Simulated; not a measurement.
# O2ErRb, r2SCAN: a self-consistent calculation at fixed positions

Program: an electronic-structure code (development build), plane waves with its own PAW datasets. The cell is strained, with displaced atoms. It was generated, and needn't be a real material.

## Input

Lengths are in Å, energies in eV and positions fractional. Keys for the starting density, mixing and convergence are left out.

```yaml
crystal:
  lattice:
    - [3.440946, -0.009811, 0.017841]
    - [-1.72897, 2.969218, -0.000934]
    - [-1.689864, 1.010296, 6.40681]
  atoms:
    - { symbol: O, position: [0.230189, 0.779908, 0.67728] }
    - { symbol: O, position: [0.771958, 0.196493, 0.336303] }
    - { symbol: Er, position: [0.508132, 0.489226, 0.495362] }
    - { symbol: Rb, position: [0.999327, 0.013074, 0.997832] }
kpoints:
  mp_grid: { grid: [6, 6, 3], shift: [0.0, 0.5, 0.5] }
magnetization:
  spin_polarized: false
scf:
  occupations: { method: fermi_dirac }
  lower_state_search: standard
hamiltonian:
  pseudopotentials: { kind: paw }
  xc: r2scan
basis:
  ecutwfc: 500
```

## Result

- Free energy: -16517.3254 eV per cell, -4129.3314 eV per atom (its zero depends on the PAW datasets)
- Energy extrapolated to zero smearing: -16517.1547 eV per cell
- Valence electrons: 43
- k-points at the start of the run: 54
- Spin: not polarised

Electrons near each atom are the smooth valence density's integral over a sphere (radii in Å: O 0.95, Er 1.40, Rb 1.40). The spheres may overlap, only waves up to 11 Å⁻¹ are summed, and the values aren't ionic charges.

| Atom | Electrons |
|---|---|
| O 1 | 5.69 |
| O 2 | 5.73 |
| Er 3 | 20.17 |
| Rb 4 | 7.53 |

Long-wave Fourier components of the smooth valence density, as its integral over the cell times exp(-iG·r), in electrons:

| h k l | d, Å | Re | Im |
|---|---|---|---|
| 0 0 1 | 6.413 | -17.9 | -0.21 |
| 0 0 2 | 3.206 | 14.3 | 1.45 |
| 1 -1 -1 | 2.945 | -9.10 | 2.36 |
| 1 0 0 | 2.939 | -8.98 | 0.74 |
| 0 1 0 | 2.927 | -7.81 | -1.12 |
| 1 -1 0 | 2.854 | 9.60 | -0.66 |
| 0 1 1 | 2.837 | 9.15 | 0.81 |
| 1 0 -1 | 2.827 | 9.47 | -1.44 |
| 1 0 1 | 2.539 | 22.6 | -0.55 |
| 1 -1 -2 | 2.528 | 22.5 | -2.03 |
| 0 1 -1 | 2.517 | 21.7 | 0.87 |
| 1 -1 1 | 2.365 | -3.49 | 0.64 |
| 0 1 2 | 2.354 | -4.21 | -1.73 |
| 1 0 -2 | 2.337 | -3.56 | 1.69 |

This state isn't known to be the ground state.
